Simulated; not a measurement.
# RbP, a composed functional: a self-consistent calculation at fixed positions

Program: an electronic-structure code (development build), plane waves with its own PAW datasets. The cell is a known structure type with other elements put in, at an estimated volume. It was generated, and needn't be a real material.

## Input

Lengths are in Å, energies in eV and positions fractional. Keys for the starting density, mixing and convergence are left out.

```yaml
crystal:
  lattice:
    - [4.712974, 0.0, 0.0]
    - [0.0, 4.712974, 0.0]
    - [0.0, 0.0, 4.712974]
  atoms:
    - { symbol: Rb, position: [0.0, 0.0, 0.0] }
    - { symbol: P, position: [0.5, 0.5, 0.5] }
kpoints:
  mp_grid: { grid: [4, 4, 4], shift: [0.0, 0.0, 0.0] }
magnetization:
  spin_polarized: false
scf:
  occupations: { method: fermi_dirac }
  lower_state_search: "off"
hamiltonian:
  pseudopotentials: { kind: paw }
  xc: { exchange: { b88: 0.19, slater: 0.81 }, correlation: pbe }
basis:
  ecutwfc: 420
```

## Result

- Free energy: -3874.5945 eV per cell, -1937.2973 eV per atom (its zero depends on the PAW datasets)
- Energy extrapolated to zero smearing: -3874.5274 eV per cell
- Valence electrons: 14
- k-points at the start of the run: 10
- Spin: not polarised

Electrons near each atom are the smooth valence density's integral over a sphere (radii in Å: Rb 1.40, P 1.39). The spheres may overlap, only waves up to 11 Å⁻¹ are summed, and the values aren't ionic charges.

| Atom | Electrons |
|---|---|
| Rb 1 | 7.41 |
| P 2 | 3.78 |

Long-wave Fourier components of the smooth valence density, as its integral over the cell times exp(-iG·r), in electrons:

| h k l | d, Å | Re | Im |
|---|---|---|---|
| 0 0 1 | 4.713 | 2.90 | 0.00 |
| 0 1 0 | 4.713 | 2.90 | 0.00 |
| 1 0 0 | 4.713 | 2.90 | 0.00 |
| 0 1 1 | 3.333 | 6.71 | 0.00 |
| 0 1 -1 | 3.333 | 6.71 | 0.00 |
| 1 0 1 | 3.333 | 6.71 | 0.00 |
| 1 0 -1 | 3.333 | 6.71 | 0.00 |
| 1 1 0 | 3.333 | 6.71 | 0.00 |
| 1 -1 0 | 3.333 | 6.71 | 0.00 |
| 1 1 1 | 2.721 | 2.45 | 0.00 |
| 1 1 -1 | 2.721 | 2.45 | 0.00 |
| 1 -1 1 | 2.721 | 2.45 | 0.00 |
| 1 -1 -1 | 2.721 | 2.45 | 0.00 |
| 0 0 2 | 2.357 | 3.57 | 0.00 |

This state isn't known to be the ground state.
